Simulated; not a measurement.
# Ru4F4Ir8, PBE: a self-consistent calculation at fixed positions

Program: an electronic-structure code (development build), plane waves with its own PAW datasets. The cell is disordered. It was generated, and needn't be a real material.

## Input

Lengths are in Å, energies in eV and positions fractional. Keys for the starting density, mixing and convergence are left out.

```yaml
crystal:
  lattice:
    - [6.396856, -0.920347, 0.701336]
    - [-0.340893, 5.572674, 0.134382]
    - [0.753771, -0.067189, 5.339886]
  atoms:
    - { symbol: Ru, position: [0.181409, 0.780024, 0.653826] }
    - { symbol: Ru, position: [0.982072, 0.385955, 0.9207] }
    - { symbol: Ru, position: [0.014677, 0.152836, 0.522108] }
    - { symbol: Ru, position: [0.353385, 0.346921, 0.659219] }
    - { symbol: F, position: [0.308722, 0.085096, 0.927304] }
    - { symbol: F, position: [0.188355, 0.669929, 0.001623] }
    - { symbol: F, position: [0.961143, 0.406978, 0.291772] }
    - { symbol: F, position: [0.463404, 0.68483, 0.48733] }
    - { symbol: Ir, position: [0.529149, 0.685059, 0.882925] }
    - { symbol: Ir, position: [0.66739, 0.514251, 0.213037] }
    - { symbol: Ir, position: [0.268126, 0.517921, 0.282183] }
    - { symbol: Ir, position: [0.569056, 0.021775, 0.574669] }
    - { symbol: Ir, position: [0.759868, 0.438002, 0.618158] }
    - { symbol: Ir, position: [0.991415, 0.763114, 0.305117] }
    - { symbol: Ir, position: [0.398192, 0.132391, 0.246626] }
    - { symbol: Ir, position: [0.747501, 0.983923, 0.097868] }
kpoints:
  mp_grid: { grid: [3, 4, 4], shift: [0.5, 0.0, 0.0] }
magnetization:
  spin_polarized: false
scf:
  occupations: { method: fermi_dirac }
  lower_state_search: "off"
hamiltonian:
  pseudopotentials: { kind: paw }
  xc: pbe
basis:
  ecutwfc: 420
```

## Result

- Free energy: -122193.9329 eV per cell, -7637.1208 eV per atom (its zero depends on the PAW datasets)
- Energy extrapolated to zero smearing: -122193.6672 eV per cell
- Valence electrons: 228
- k-points at the start of the run: 26
- Spin: not polarised

Electrons near each atom are the smooth valence density's integral over a sphere (radii in Å: Ru 1.40, F 0.96, Ir 1.40). The spheres may overlap, only waves up to 11 Å⁻¹ are summed, and the values aren't ionic charges.

| Atom | Electrons |
|---|---|
| Ru 1 | 15.75 |
| Ru 2 | 15.94 |
| Ru 3 | 15.77 |
| Ru 4 | 16.11 |
| F 5 | 6.85 |
| F 6 | 7.06 |
| F 7 | 7.14 |
| F 8 | 7.06 |
| Ir 9 | 16.76 |
| Ir 10 | 16.84 |
| Ir 11 | 17.26 |
| Ir 12 | 16.70 |
| Ir 13 | 16.85 |
| Ir 14 | 16.91 |
| Ir 15 | 16.69 |
| Ir 16 | 16.26 |

Long-wave Fourier components of the smooth valence density, as its integral over the cell times exp(-iG·r), in electrons:

| h k l | d, Å | Re | Im |
|---|---|---|---|
| 1 0 0 | 6.166 | -8.05 | -6.88 |
| 0 1 0 | 5.465 | -21.0 | 0.49 |
| 0 0 1 | 5.220 | -17.3 | -10.8 |
| 1 0 1 | 4.595 | 5.49 | -0.38 |
| 1 -1 0 | 4.585 | -11.3 | 3.77 |
| 0 1 1 | 3.882 | 0.80 | 11.1 |
| 1 1 0 | 3.727 | -4.46 | -2.40 |
| 1 -1 1 | 3.715 | -8.67 | 3.68 |
| 0 1 -1 | 3.676 | -7.29 | 6.65 |
| 1 0 -1 | 3.566 | -7.11 | 13.2 |
| 1 1 1 | 3.348 | 11.1 | 5.56 |
| 1 -1 -1 | 3.226 | 6.92 | 16.3 |
| 2 0 0 | 3.083 | 5.57 | 0.89 |
| 2 0 1 | 3.006 | -3.88 | 2.25 |

This state isn't known to be the ground state.
